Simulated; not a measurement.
# CuF6Bi, a composed functional: a self-consistent calculation at fixed positions

Program: an electronic-structure code (development build), plane waves with its own PAW datasets. The cell is a known structure type with other elements put in, then strained and with its atoms displaced. It was generated, and needn't be a real material.

## Input

Lengths are in Å, energies in eV and positions fractional. Keys for the starting density, mixing and convergence are left out.

```yaml
crystal:
  lattice:
    - [3.621651, 1.971469, 2.574283]
    - [-3.567882, 2.157962, 2.342189]
    - [0.188393, -4.216625, 2.530602]
  atoms:
    - { symbol: Cu, position: [0.470234, 0.492797, 0.459587] }
    - { symbol: F, position: [0.705297, 0.874951, 0.113974] }
    - { symbol: F, position: [0.099313, 0.6793, 0.7758] }
    - { symbol: F, position: [0.769582, 0.117945, 0.737571] }
    - { symbol: F, position: [0.267706, 0.216278, 0.918806] }
    - { symbol: F, position: [0.876545, 0.318139, 0.198551] }
    - { symbol: F, position: [0.184963, 0.907865, 0.252215] }
    - { symbol: Bi, position: [0.015989, 0.009941, 0.979249] }
kpoints:
  mp_grid: { grid: [4, 4, 4], shift: [0.5, 0.5, 0.0] }
magnetization:
  spin_polarized: false
scf:
  occupations: { method: fermi_dirac }
  lower_state_search: "off"
hamiltonian:
  pseudopotentials: { kind: paw }
  xc: { exchange: { b88: 0.42, slater: 0.58 }, correlation: lda }
basis:
  ecutwfc: 420
```

## Result

- Free energy: -23689.5286 eV per cell, -2961.1911 eV per atom (its zero depends on the PAW datasets)
- Energy extrapolated to zero smearing: -23689.5271 eV per cell
- Valence electrons: 76
- k-points at the start of the run: 32
- Spin: not polarised

Electrons near each atom are the smooth valence density's integral over a sphere (radii in Å: Cu 1.40, F 0.96, Bi 1.40). The spheres may overlap, only waves up to 11 Å⁻¹ are summed, and the values aren't ionic charges.

| Atom | Electrons |
|---|---|
| Cu 1 | 17.68 |
| F 2 | 6.88 |
| F 3 | 6.82 |
| F 4 | 6.84 |
| F 5 | 7.21 |
| F 6 | 6.81 |
| F 7 | 6.95 |
| Bi 8 | 16.67 |

Long-wave Fourier components of the smooth valence density, as its integral over the cell times exp(-iG·r), in electrons:

| h k l | d, Å | Re | Im |
|---|---|---|---|
| 0 0 1 | 4.845 | 7.60 | -3.72 |
| 1 0 0 | 4.819 | 5.12 | -3.02 |
| 0 1 0 | 4.683 | 4.63 | -4.01 |
| 0 1 -1 | 3.695 | 24.6 | -4.55 |
| 1 -1 0 | 3.586 | 17.6 | 3.49 |
| 1 0 -1 | 3.536 | 21.7 | -3.34 |
| 1 0 1 | 3.308 | 24.9 | 6.12 |
| 1 1 0 | 3.169 | 24.0 | 5.07 |
| 0 1 1 | 3.113 | 26.9 | -0.14 |
| 1 -1 1 | 3.000 | -2.72 | -4.22 |
| 1 1 -1 | 2.869 | -0.56 | -0.67 |
| 1 -1 -1 | 2.777 | -1.37 | 3.59 |
| 1 1 1 | 2.478 | -25.7 | -6.62 |
| 0 0 2 | 2.422 | 2.74 | 5.39 |

This state isn't known to be the ground state.
